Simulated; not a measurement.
# Cr2Fe4O8, a composed functional: a self-consistent calculation at fixed positions

Program: an electronic-structure code (development build), plane waves with its own PAW datasets. The cell is a known structure type with other elements put in, at an estimated volume. It was generated, and needn't be a real material.

## Input

Lengths are in Å, energies in eV and positions fractional. Keys for the starting density, mixing and convergence are left out.

```yaml
crystal:
  lattice:
    - [0.0, 4.21250762, 4.21250762]
    - [4.21250762, 0.0, 4.21250762]
    - [4.21250762, 4.21250762, 0.0]
  atoms:
    - { symbol: Cr, position: [0.125, 0.125, 0.125] }
    - { symbol: Cr, position: [0.875, 0.875, 0.875] }
    - { symbol: Fe, position: [0.5, 0.5, 0.5] }
    - { symbol: Fe, position: [0.0, 0.5, 0.5] }
    - { symbol: Fe, position: [0.5, 0.5, 0.0] }
    - { symbol: Fe, position: [0.5, 0.0, 0.5] }
    - { symbol: O, position: [0.2602, 0.2602, 0.2602] }
    - { symbol: O, position: [0.2806, 0.7398, 0.7398] }
    - { symbol: O, position: [0.2602, 0.2602, 0.7194] }
    - { symbol: O, position: [0.7398, 0.2806, 0.7398] }
    - { symbol: O, position: [0.7194, 0.2602, 0.2602] }
    - { symbol: O, position: [0.7398, 0.7398, 0.7398] }
    - { symbol: O, position: [0.2602, 0.7194, 0.2602] }
    - { symbol: O, position: [0.7398, 0.7398, 0.2806] }
kpoints:
  mp_grid: { grid: [4, 4, 4], shift: [0.0, 0.0, 0.0] }
magnetization:
  spin_polarized: false
scf:
  occupations: { method: fermi_dirac }
  lower_state_search: "off"
hamiltonian:
  pseudopotentials: { kind: paw }
  xc:
    exchange: { pbe: { weight: 1.0, kappa: 0.481, mu: 0.2482 } }
    correlation: pbe
basis:
  ecutwfc: 420
```

## Result

- Free energy: -29228.0684 eV per cell, -2087.7192 eV per atom (its zero depends on the PAW datasets)
- Energy extrapolated to zero smearing: -29227.6853 eV per cell
- Valence electrons: 140
- k-points at the start of the run: 8
- Spin: not polarised

Electrons near each atom are the smooth valence density's integral over a sphere (radii in Å: Cr 1.40, Fe 1.40, O 0.95). The spheres may overlap, only waves up to 11 Å⁻¹ are summed, and the values aren't ionic charges.

| Atom | Electrons |
|---|---|
| Cr 1 | 13.59 |
| Cr 2 | 13.59 |
| Fe 3 | 16.12 |
| Fe 4 | 16.12 |
| Fe 5 | 16.12 |
| Fe 6 | 16.12 |
| O 7 | 5.64 |
| O 8 | 5.64 |
| O 9 | 5.64 |
| O 10 | 5.64 |
| O 11 | 5.64 |
| O 12 | 5.64 |
| O 13 | 5.64 |
| O 14 | 5.64 |

Long-wave Fourier components of the smooth valence density, as its integral over the cell times exp(-iG·r), in electrons:

| h k l | d, Å | Re | Im |
|---|---|---|---|
| 0 0 1 | 4.864 | -15.3 | 0.00 |
| 0 1 0 | 4.864 | -15.3 | 0.00 |
| 1 0 0 | 4.864 | -15.3 | 0.00 |
| 1 1 1 | 4.864 | 15.3 | 0.00 |
| 0 1 -1 | 2.979 | 19.0 | 0.00 |
| 1 0 -1 | 2.979 | 19.0 | 0.00 |
| 1 1 2 | 2.979 | -19.0 | 0.00 |
| 1 2 1 | 2.979 | -19.0 | 0.00 |
| 1 -1 0 | 2.979 | 19.0 | 0.00 |
| 2 1 1 | 2.979 | -19.0 | 0.00 |
| 0 1 2 | 2.540 | -31.3 | 0.00 |
| 0 2 1 | 2.540 | -31.3 | 0.00 |
| 1 0 2 | 2.540 | -31.3 | 0.00 |
| 1 2 2 | 2.540 | -31.3 | 0.00 |

This state isn't known to be the ground state.
